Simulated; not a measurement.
# CoO3Ca2, PBE: a self-consistent calculation at fixed positions

Program: an electronic-structure code (development build), plane waves with its own PAW datasets. The cell is strained, with displaced atoms. It was generated, and needn't be a real material.

## Input

Lengths are in Å, energies in eV and positions fractional. Keys for the starting density, mixing and convergence are left out.

```yaml
crystal:
  lattice:
    - [2.309417, 2.26733, -0.025712]
    - [2.382863, -2.345218, -0.008887]
    - [1.567221, 0.014883, -10.49556]
  atoms:
    - { symbol: Co, position: [0.680951, 0.717381, 0.497551] }
    - { symbol: O, position: [0.161176, 0.171322, 0.503945] }
    - { symbol: O, position: [0.885995, 0.844198, 0.327607] }
    - { symbol: Ca, position: [0.344366, 0.218688, 0.267997] }
    - { symbol: Ca, position: [0.193356, 0.230117, 0.707832] }
    - { symbol: O, position: [0.695818, 0.646071, 0.660942] }
kpoints:
  mp_grid: { grid: [6, 5, 2], shift: [0.5, 0.0, 0.0] }
magnetization:
  spin_polarized: true
scf:
  occupations: { method: fermi_dirac }
hamiltonian:
  pseudopotentials: { kind: paw }
  xc: pbe
basis:
  ecutwfc: 420
```

## Result

- Free energy: -10464.1864 eV per cell, -1744.0311 eV per atom (its zero depends on the PAW datasets)
- Energy extrapolated to zero smearing: -10464.1118 eV per cell
- Valence electrons: 55
- k-points at the start of the run: 30
- Spin: collinear
- Total spin moment of the cell: about 2.5 μB

Electrons near each atom are the smooth valence density's integral over a sphere (radii in Å: Co 1.39, O 0.95, Ca 1.40). The spheres may overlap, only waves up to 11 Å⁻¹ are summed, and the values aren't ionic charges. The spin moments are the program's own, from other spheres that don't overlap.

| Atom | Electrons | Spin moment, μB |
|---|---|---|
| Co 1 | 17.14 | 1.83 |
| O 2 | 5.57 | 0.16 |
| O 3 | 5.74 | 0.05 |
| Ca 4 | 8.85 | 0.00 |
| Ca 5 | 8.82 | 0.00 |
| O 6 | 5.79 | 0.07 |

Long-wave Fourier components of the smooth valence density, as its integral over the cell times exp(-iG·r), in electrons:

| h k l | d, Å | Re | Im |
|---|---|---|---|
| 0 0 1 | 10.483 | -31.8 | -0.59 |
| 0 0 2 | 5.242 | 0.64 | -2.43 |
| 0 0 3 | 3.494 | -1.39 | 2.42 |
| 0 1 0 | 3.324 | 1.35 | 4.29 |
| 0 1 1 | 3.270 | 0.83 | -15.3 |
| 1 0 0 | 3.215 | -2.17 | 4.72 |
| 1 0 1 | 3.176 | 1.64 | -8.48 |
| 0 1 -1 | 3.076 | -0.14 | -4.75 |
| 1 0 -1 | 2.981 | 2.15 | -9.92 |
| 0 1 2 | 2.952 | -4.29 | 18.8 |
| 1 0 2 | 2.890 | -3.46 | 14.9 |
| 0 1 -2 | 2.682 | -0.30 | 9.79 |
| 0 0 4 | 2.621 | 18.8 | 1.96 |
| 1 0 -2 | 2.612 | -1.97 | 9.90 |

This state isn't known to be the ground state.
